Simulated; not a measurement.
# Au6Si2O7, a composed functional: a self-consistent calculation at fixed positions

Program: an electronic-structure code (development build), plane waves with its own PAW datasets. The cell is a known structure type with other elements put in, then strained and with its atoms displaced. It was generated, and needn't be a real material.

## Input

Lengths are in Å, energies in eV and positions fractional. Keys for the starting density, mixing and convergence are left out.

```yaml
crystal:
  lattice:
    - [5.274745, 3.501793, 0.070532]
    - [5.248192, -3.461142, 0.022848]
    - [1.941381, -0.026892, -5.316421]
  atoms:
    - { symbol: Au, position: [0.107245, 0.117367, 0.952255] }
    - { symbol: Au, position: [0.892633, 0.881891, 0.065322] }
    - { symbol: Au, position: [0.36396, 0.869976, 0.428761] }
    - { symbol: Au, position: [0.124776, 0.63556, 0.554526] }
    - { symbol: Au, position: [0.620299, 0.146655, 0.589711] }
    - { symbol: Au, position: [0.892957, 0.344937, 0.418719] }
    - { symbol: Si, position: [0.641728, 0.654379, 0.915339] }
    - { symbol: Si, position: [0.347139, 0.351931, 0.105064] }
    - { symbol: O, position: [0.318633, 0.304652, 0.878658] }
    - { symbol: O, position: [0.7039, 0.706566, 0.110108] }
    - { symbol: O, position: [0.481661, 0.139219, 0.28908] }
    - { symbol: O, position: [0.85101, 0.519012, 0.737693] }
    - { symbol: O, position: [0.527355, 0.85895, 0.724778] }
    - { symbol: O, position: [0.155906, 0.493617, 0.259349] }
    - { symbol: O, position: [0.495222, 0.488587, 0.978764] }
kpoints:
  mp_grid: { grid: [3, 3, 4], shift: [0.5, 0.5, 0.0] }
magnetization:
  spin_polarized: false
scf:
  occupations: { method: fermi_dirac, width: 0.0478 }
  lower_state_search: "off"
hamiltonian:
  pseudopotentials: { kind: paw }
  xc:
    exchange: { pbe: { weight: 1.0, kappa: 0.661, mu: 0.1226 } }
    correlation: pbe
basis:
  ecutwfc: 420
```

## Result

- Free energy: -83062.1877 eV per cell, -5537.4792 eV per atom (its zero depends on the PAW datasets)
- Energy extrapolated to zero smearing: -83062.1532 eV per cell
- Valence electrons: 164
- k-points at the start of the run: 19
- Spin: not polarised

Electrons near each atom are the smooth valence density's integral over a sphere (radii in Å: Au 1.40, Si 1.40, O 0.95). The spheres may overlap, only waves up to 11 Å⁻¹ are summed, and the values aren't ionic charges.

| Atom | Electrons |
|---|---|
| Au 1 | 18.13 |
| Au 2 | 18.36 |
| Au 3 | 18.07 |
| Au 4 | 18.07 |
| Au 5 | 18.08 |
| Au 6 | 17.95 |
| Si 7 | 9.84 |
| Si 8 | 10.76 |
| O 9 | 5.97 |
| O 10 | 6.08 |
| O 11 | 5.91 |
| O 12 | 5.86 |
| O 13 | 5.94 |
| O 14 | 6.01 |
| O 15 | 6.20 |

Long-wave Fourier components of the smooth valence density, as its integral over the cell times exp(-iG·r), in electrons:

| h k l | d, Å | Re | Im |
|---|---|---|---|
| 1 0 0 | 5.730 | 10.1 | -2.29 |
| 0 1 0 | 5.667 | 9.33 | -2.02 |
| 0 0 1 | 5.333 | -12.1 | -1.63 |
| 1 1 0 | 4.958 | -8.52 | 2.02 |
| 1 1 1 | 4.449 | -3.92 | -0.06 |
| 0 1 1 | 4.347 | 14.3 | -0.31 |
| 1 0 1 | 4.316 | 10.0 | -2.78 |
| 1 0 -1 | 3.591 | 11.1 | 8.26 |
| 0 1 -1 | 3.543 | 5.03 | 1.15 |
| 1 -1 0 | 3.481 | -17.8 | 0.02 |
| 1 1 -1 | 3.144 | 3.03 | -0.01 |
| 2 1 1 | 3.028 | -1.04 | -2.47 |
| 1 2 1 | 3.020 | -4.48 | 4.73 |
| 2 1 0 | 3.000 | 1.59 | -4.22 |

This state isn't known to be the ground state.
